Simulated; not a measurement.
# PbK3Fe, a composed functional: a self-consistent calculation at fixed positions

Program: an electronic-structure code (development build), plane waves with its own PAW datasets. The cell is a known structure type with other elements put in, at an estimated volume. It was generated, and needn't be a real material.

## Input

Lengths are in Å, energies in eV and positions fractional. Keys for the starting density, mixing and convergence are left out.

```yaml
crystal:
  lattice:
    - [5.46677662, 0.0, 0.0]
    - [0.0, 5.46677662, 0.0]
    - [0.0, 0.0, 5.46677662]
  atoms:
    - { symbol: Pb, position: [0.0, 0.0, 0.0] }
    - { symbol: K, position: [0.0, 0.5, 0.5] }
    - { symbol: K, position: [0.5, 0.0, 0.5] }
    - { symbol: K, position: [0.5, 0.5, 0.0] }
    - { symbol: Fe, position: [0.5, 0.5, 0.5] }
kpoints:
  mp_grid: { grid: [4, 4, 4], shift: [0.0, 0.0, 0.0] }
magnetization:
  spin_polarized: false
scf:
  occupations: { method: fermi_dirac }
  lower_state_search: "off"
hamiltonian:
  pseudopotentials: { kind: paw }
  xc:
    exchange: { pbe: { weight: 1.0, kappa: 0.541, mu: 0.1444 } }
    correlation: { pbe: { weight: 1.0, beta: 0.0885 } }
basis:
  ecutwfc: 420
```

## Result

- Free energy: -20738.9460 eV per cell, -4147.7892 eV per atom (its zero depends on the PAW datasets)
- Energy extrapolated to zero smearing: -20738.7788 eV per cell
- Valence electrons: 57
- k-points at the start of the run: 10
- Spin: not polarised

Electrons near each atom are the smooth valence density's integral over a sphere (radii in Å: Pb 1.40, K 1.40, Fe 1.40). The spheres may overlap, only waves up to 11 Å⁻¹ are summed, and the values aren't ionic charges.

| Atom | Electrons |
|---|---|
| Pb 1 | 11.92 |
| K 2 | 7.95 |
| K 3 | 7.95 |
| K 4 | 7.95 |
| Fe 5 | 15.35 |

Long-wave Fourier components of the smooth valence density, as its integral over the cell times exp(-iG·r), in electrons:

| h k l | d, Å | Re | Im |
|---|---|---|---|
| 0 0 1 | 5.467 | -10.3 | 0.00 |
| 0 1 0 | 5.467 | -10.3 | 0.00 |
| 1 0 0 | 5.467 | -10.3 | 0.00 |
| 0 1 1 | 3.866 | 16.2 | 0.00 |
| 0 1 -1 | 3.866 | 16.2 | 0.00 |
| 1 0 1 | 3.866 | 16.2 | 0.00 |
| 1 0 -1 | 3.866 | 16.2 | 0.00 |
| 1 1 0 | 3.866 | 16.2 | 0.00 |
| 1 -1 0 | 3.866 | 16.2 | 0.00 |
| 1 1 1 | 3.156 | 11.7 | 0.00 |
| 1 1 -1 | 3.156 | 11.7 | 0.00 |
| 1 -1 1 | 3.156 | 11.7 | 0.00 |
| 1 -1 -1 | 3.156 | 11.7 | 0.00 |
| 0 0 2 | 2.733 | 31.3 | 0.00 |

This state isn't known to be the ground state.
